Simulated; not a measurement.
# MgZnAu2, PBE: a self-consistent calculation at fixed positions

Program: an electronic-structure code (development build), plane waves with its own PAW datasets. The cell is a known structure type with other elements put in, then strained and with its atoms displaced. It was generated, and needn't be a real material.

## Input

Lengths are in Å, energies in eV and positions fractional. Keys for the starting density, mixing and convergence are left out.

```yaml
crystal:
  lattice:
    - [-0.032462, 3.152821, 3.232799]
    - [3.208215, -0.020576, 3.220913]
    - [3.202078, 3.134798, -0.014439]
  atoms:
    - { symbol: Mg, position: [0.961133, 0.000225, 0.011776] }
    - { symbol: Zn, position: [0.511131, 0.482764, 0.528087] }
    - { symbol: Au, position: [0.27343, 0.224371, 0.229204] }
    - { symbol: Au, position: [0.764541, 0.697856, 0.732219] }
kpoints:
  mp_grid: { grid: [5, 5, 5], shift: [0.0, 0.5, 0.0] }
magnetization:
  spin_polarized: false
scf:
  occupations: { method: methfessel_paxton, width: 0.0938 }
  lower_state_search: "off"
hamiltonian:
  pseudopotentials: { kind: paw }
  xc: pbe
basis:
  ecutwfc: 420
```

## Result

- Free energy: -31542.8006 eV per cell, -7885.7002 eV per atom (its zero depends on the PAW datasets)
- Energy extrapolated to zero smearing: -31542.8000 eV per cell
- Valence electrons: 60
- k-points at the start of the run: 63
- Spin: not polarised

Electrons near each atom are the smooth valence density's integral over a sphere (radii in Å: Mg 1.40, Zn 1.40, Au 1.40). The spheres may overlap, only waves up to 11 Å⁻¹ are summed, and the values aren't ionic charges.

| Atom | Electrons |
|---|---|
| Mg 1 | 9.23 |
| Zn 2 | 11.35 |
| Au 3 | 17.93 |
| Au 4 | 17.94 |

Long-wave Fourier components of the smooth valence density, as its integral over the cell times exp(-iG·r), in electrons:

| h k l | d, Å | Re | Im |
|---|---|---|---|
| 1 0 0 | 3.722 | -2.57 | 2.64 |
| 0 1 0 | 3.704 | -3.75 | -1.59 |
| 0 0 1 | 3.694 | -1.20 | 1.09 |
| 1 1 1 | 3.672 | 1.10 | 3.26 |
| 1 1 0 | 3.234 | -8.72 | -0.99 |
| 0 1 1 | 3.221 | -7.11 | -10.1 |
| 1 0 1 | 3.154 | -8.92 | -0.93 |
| 1 0 -1 | 2.292 | 29.7 | -1.42 |
| 1 2 1 | 2.273 | 27.9 | 8.73 |
| 1 -1 0 | 2.267 | 28.8 | -5.80 |
| 0 1 -1 | 2.259 | 29.6 | 4.48 |
| 2 1 1 | 2.257 | 29.1 | 3.15 |
| 1 1 2 | 2.240 | 28.3 | 4.42 |
| 2 1 0 | 1.951 | 0.64 | 2.86 |

This state isn't known to be the ground state.
